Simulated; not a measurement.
# HSnGaCaLi4Ag2In2, PBE: a self-consistent calculation at fixed positions

Program: an electronic-structure code (development build), plane waves with its own PAW datasets. The cell is a stack of two films. It was generated, and needn't be a real material.

## Input

Lengths are in Å, energies in eV and positions fractional. Keys for the starting density, mixing and convergence are left out.

```yaml
crystal:
  lattice:
    - [4.449515, -0.000377, 0.009164]
    - [-0.000401, 4.757327, -0.007602]
    - [0.022206, -0.017304, 10.799458]
  atoms:
    - { symbol: H, position: [0.197858, 0.742785, 0.167132] }
    - { symbol: Sn, position: [0.680971, 0.246481, 0.30527] }
    - { symbol: Ga, position: [0.234111, 0.411206, 0.172164] }
    - { symbol: Ca, position: [0.69623, 0.804164, 0.063744] }
    - { symbol: Li, position: [0.849151, 0.789521, 0.461232] }
    - { symbol: Li, position: [0.331709, 0.291315, 0.767577] }
    - { symbol: Ag, position: [0.350921, 0.314611, 0.453862] }
    - { symbol: Ag, position: [0.850762, 0.798107, 0.756956] }
    - { symbol: In, position: [0.355298, 0.843985, 0.624054] }
    - { symbol: In, position: [0.894583, 0.292092, 0.914596] }
    - { symbol: Li, position: [0.872657, 0.280804, 0.624049] }
    - { symbol: Li, position: [0.36633, 0.806173, 0.923341] }
kpoints:
  mp_grid: { grid: [4, 4, 2], shift: [0.5, 0.5, 0.0] }
magnetization:
  spin_polarized: false
scf:
  occupations: { method: cold, width: 0.0643 }
  lower_state_search: "off"
hamiltonian:
  pseudopotentials: { kind: paw }
  xc: pbe
basis:
  ecutwfc: 420
```

## Result

- Free energy: -38834.2593 eV per cell, -3236.1883 eV per atom (its zero depends on the PAW datasets)
- Energy extrapolated to zero smearing: -38834.2592 eV per cell
- Valence electrons: 114
- k-points at the start of the run: 16
- Spin: not polarised

Electrons near each atom are the smooth valence density's integral over a sphere (radii in Å: H 0.66, Sn 1.40, Ga 1.40, Ca 1.40, Li 1.40, Ag 1.40, In 1.40). The spheres may overlap, only waves up to 11 Å⁻¹ are summed, and the values aren't ionic charges.

| Atom | Electrons |
|---|---|
| H 1 | 0.67 |
| Sn 2 | 12.60 |
| Ga 3 | 12.10 |
| Ca 4 | 8.55 |
| Li 5 | 2.58 |
| Li 6 | 2.82 |
| Ag 7 | 18.34 |
| Ag 8 | 18.17 |
| In 9 | 11.57 |
| In 10 | 11.54 |
| Li 11 | 2.72 |
| Li 12 | 2.86 |

Long-wave Fourier components of the smooth valence density, as its integral over the cell times exp(-iG·r), in electrons:

| h k l | d, Å | Re | Im |
|---|---|---|---|
| 0 0 1 | 10.799 | -6.39 | 5.44 |
| 0 0 2 | 5.400 | -6.47 | 2.00 |
| 0 1 0 | 4.757 | -4.81 | -9.78 |
| 1 0 0 | 4.449 | -3.53 | 3.19 |
| 0 1 -1 | 4.359 | 26.2 | -6.15 |
| 0 1 1 | 4.348 | -29.7 | 24.0 |
| 1 0 1 | 4.120 | 5.86 | 29.8 |
| 1 0 -1 | 4.108 | 25.8 | 1.63 |
| 0 0 3 | 3.600 | -5.99 | -9.78 |
| 0 1 -2 | 3.575 | -25.5 | -6.84 |
| 0 1 2 | 3.564 | 20.3 | -12.4 |
| 1 0 2 | 3.441 | -23.4 | -9.05 |
| 1 0 -2 | 3.427 | 3.73 | -15.2 |
| 1 -1 0 | 3.250 | 11.5 | 7.15 |

This state isn't known to be the ground state.
